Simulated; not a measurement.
# S4Nb2Na2, PBE: a self-consistent calculation at fixed positions

Program: an electronic-structure code (development build), plane waves with its own PAW datasets. The cell is strained, with displaced atoms. It was generated, and needn't be a real material.

## Input

Lengths are in Å, energies in eV and positions fractional. Keys for the starting density, mixing and convergence are left out.

```yaml
crystal:
  lattice:
    - [1.820864, 3.049934, -0.114518]
    - [-1.571155, 2.905765, -0.112664]
    - [-0.007997, -0.565805, 14.534232]
  atoms:
    - { symbol: S, position: [0.345594, 0.352675, 0.136806] }
    - { symbol: S, position: [0.700101, 0.696125, 0.646331] }
    - { symbol: S, position: [0.307612, 0.318841, 0.355992] }
    - { symbol: S, position: [0.628415, 0.730194, 0.84219] }
    - { symbol: Nb, position: [0.955385, 0.015843, 0.25219] }
    - { symbol: Nb, position: [0.037218, 0.962312, 0.746852] }
    - { symbol: Na, position: [0.995589, 0.984634, 0.014748] }
    - { symbol: Na, position: [0.024151, 0.983153, 0.505046] }
kpoints:
  mp_grid: { grid: [6, 6, 2], shift: [0.5, 0.0, 0.5] }
magnetization:
  spin_polarized: false
scf:
  occupations: { method: fermi_dirac }
  lower_state_search: "off"
hamiltonian:
  pseudopotentials: { kind: paw }
  xc: pbe
basis:
  ecutwfc: 420
```

## Result

- Free energy: -15693.6312 eV per cell, -1961.7039 eV per atom (its zero depends on the PAW datasets)
- Energy extrapolated to zero smearing: -15693.6191 eV per cell
- Valence electrons: 68
- k-points at the start of the run: 36
- Spin: not polarised

Electrons near each atom are the smooth valence density's integral over a sphere (radii in Å: S 1.32, Nb 1.40, Na 1.40). The spheres may overlap, only waves up to 11 Å⁻¹ are summed, and the values aren't ionic charges.

| Atom | Electrons |
|---|---|
| S 1 | 5.50 |
| S 2 | 5.64 |
| S 3 | 5.53 |
| S 4 | 5.63 |
| Nb 5 | 11.41 |
| Nb 6 | 11.73 |
| Na 7 | 8.37 |
| Na 8 | 8.32 |

Long-wave Fourier components of the smooth valence density, as the integral over the cell of the density times exp(-iG·r), in electrons:

| h k l | d, Å | Re | Im |
|---|---|---|---|
| 0 0 1 | 14.502 | -0.59 | -0.01 |
| 0 0 2 | 7.251 | -11.9 | -2.56 |
| 0 0 3 | 4.834 | 0.74 | -3.19 |
| 0 0 4 | 3.626 | 18.0 | -4.68 |
| 1 0 0 | 3.051 | 21.5 | -0.74 |
| 1 0 -1 | 3.007 | 2.67 | 1.40 |
| 1 0 1 | 2.964 | -4.72 | 0.22 |
| 1 1 0 | 2.963 | 20.1 | 2.43 |
| 1 1 -1 | 2.948 | -6.84 | 2.64 |
| 0 0 5 | 2.900 | -1.39 | -2.05 |
| 1 1 1 | 2.860 | 7.65 | 0.22 |
| 1 0 -2 | 2.849 | 1.05 | 0.39 |
| 0 1 0 | 2.837 | 21.9 | 2.76 |
| 1 1 -2 | 2.820 | 0.89 | 1.83 |

This state isn't known to be the ground state.
